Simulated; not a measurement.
# ScSe, PBE: a self-consistent calculation at fixed positions

Program: an electronic-structure code (development build), plane waves with its own PAW datasets. The cell is a known structure type with other elements put in, then strained and with its atoms displaced. It was generated, and needn't be a real material.

## Input

Lengths are in Å, energies in eV and positions fractional. Keys for the starting density, mixing and convergence are left out.

```yaml
crystal:
  lattice:
    - [0.016779, 2.866731, 2.623673]
    - [2.94013, -0.051034, 2.691485]
    - [2.92173, 2.916143, -0.032634]
  atoms:
    - { symbol: Sc, position: [0.974965, 0.997677, 0.957095] }
    - { symbol: Se, position: [0.496187, 0.467984, 0.524802] }
kpoints:
  mp_grid: { grid: [6, 5, 6], shift: [0.5, 0.5, 0.5] }
magnetization:
  spin_polarized: false
scf:
  occupations: { method: fermi_dirac }
  lower_state_search: "off"
hamiltonian:
  pseudopotentials: { kind: paw }
  xc: pbe
basis:
  ecutwfc: 420
```

## Result

- Free energy: -7607.8240 eV per cell, -3803.9120 eV per atom (its zero depends on the PAW datasets)
- Energy extrapolated to zero smearing: -7607.7944 eV per cell
- Valence electrons: 27
- k-points at the start of the run: 90
- Spin: not polarised

Electrons near each atom are the smooth valence density's integral over a sphere (radii in Å: Sc 1.40, Se 1.40). The spheres may overlap, only waves up to 11 Å⁻¹ are summed, and the values aren't ionic charges.

| Atom | Electrons |
|---|---|
| Sc 1 | 9.51 |
| Se 2 | 15.16 |

Long-wave Fourier components of the smooth valence density, as the integral over the cell of the density times exp(-iG·r), in electrons:

| h k l | d, Å | Re | Im |
|---|---|---|---|
| 0 1 0 | 3.323 | -4.55 | -2.25 |
| 0 0 1 | 3.293 | -4.88 | 3.66 |
| 1 1 1 | 3.241 | -5.37 | 2.11 |
| 1 0 0 | 3.214 | -4.82 | 0.78 |
| 0 1 1 | 2.922 | 16.6 | 2.24 |
| 1 0 1 | 2.916 | 16.2 | 1.18 |
| 1 1 0 | 2.672 | 15.3 | 3.20 |
| 1 -1 0 | 2.064 | 12.2 | -0.81 |
| 1 1 2 | 2.064 | 11.3 | 2.12 |
| 0 1 -1 | 2.006 | 11.3 | 1.69 |
| 1 2 1 | 1.985 | 11.1 | 3.85 |
| 1 0 -1 | 1.960 | 11.4 | 0.91 |
| 2 1 1 | 1.936 | 10.7 | 2.90 |
| 1 -1 1 | 1.764 | -3.27 | 3.53 |

This state isn't known to be the ground state.
